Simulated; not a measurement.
# Cr3VB3, r2SCAN: a self-consistent calculation at fixed positions

Program: an electronic-structure code (development build), plane waves with its own PAW datasets. The cell is a crystal's, with a point defect. It was generated, and needn't be a real material.

## Input

Lengths are in Å, energies in eV and positions fractional. Keys for the starting density, mixing and convergence are left out.

```yaml
crystal:
  lattice:
    - [2.997562, 0.010761, 0.007593]
    - [0.028924, 7.653859, -0.097388]
    - [0.007542, -0.035989, 2.991527]
  atoms:
    - { symbol: Cr, position: [0.00079, 0.307481, 0.001936] }
    - { symbol: Cr, position: [0.021706, 0.690918, 0.991479] }
    - { symbol: V, position: [0.487826, 0.50262, 0.489522] }
    - { symbol: B, position: [0.527074, 0.20086, 0.51876] }
    - { symbol: B, position: [0.487976, 0.789633, 0.500865] }
    - { symbol: B, position: [0.963126, 0.111631, 0.530079] }
    - { symbol: Cr, position: [0.464871, 0.99751, 0.985758] }
kpoints:
  mp_grid: { grid: [6, 3, 6], shift: [0.5, 0.5, 0.0] }
magnetization:
  spin_polarized: false
scf:
  occupations: { method: fermi_dirac }
  lower_state_search: "off"
hamiltonian:
  pseudopotentials: { kind: paw }
  xc: r2scan
basis:
  ecutwfc: 500
```

## Result

- Free energy: -13535.2552 eV per cell, -1933.6079 eV per atom (its zero depends on the PAW datasets)
- Energy extrapolated to zero smearing: -13535.2045 eV per cell
- Valence electrons: 64
- k-points at the start of the run: 54
- Spin: not polarised

Electrons near each atom are the smooth valence density's integral over a sphere (radii in Å: Cr 1.40, V 1.40, B 1.15). The spheres may overlap, only waves up to 11 Å⁻¹ are summed, and the values aren't ionic charges.

| Atom | Electrons |
|---|---|
| Cr 1 | 14.08 |
| Cr 2 | 13.82 |
| V 3 | 12.65 |
| B 4 | 3.66 |
| B 5 | 2.98 |
| B 6 | 3.59 |
| Cr 7 | 13.97 |

Long-wave Fourier components of the smooth valence density, as its integral over the cell times exp(-iG·r), in electrons:

| h k l | d, Å | Re | Im |
|---|---|---|---|
| 0 1 0 | 7.652 | -4.81 | -1.29 |
| 0 2 0 | 3.826 | 1.62 | -2.18 |
| 1 0 0 | 2.998 | -0.14 | -3.55 |
| 0 0 1 | 2.991 | 15.6 | 1.18 |
| 0 1 -1 | 2.809 | 8.99 | -0.71 |
| 1 1 0 | 2.798 | -5.26 | -1.77 |
| 1 -1 0 | 2.784 | -8.61 | 0.56 |
| 0 1 1 | 2.763 | 8.40 | 2.15 |
| 0 3 0 | 2.551 | 13.6 | 0.01 |
| 0 2 -1 | 2.385 | -9.78 | 1.46 |
| 1 2 0 | 2.368 | -24.5 | -2.27 |
| 1 -2 0 | 2.351 | -23.8 | -0.65 |
| 0 2 1 | 2.329 | -8.52 | 1.29 |
| 1 0 1 | 2.123 | 13.8 | -2.21 |

This state isn't known to be the ground state.
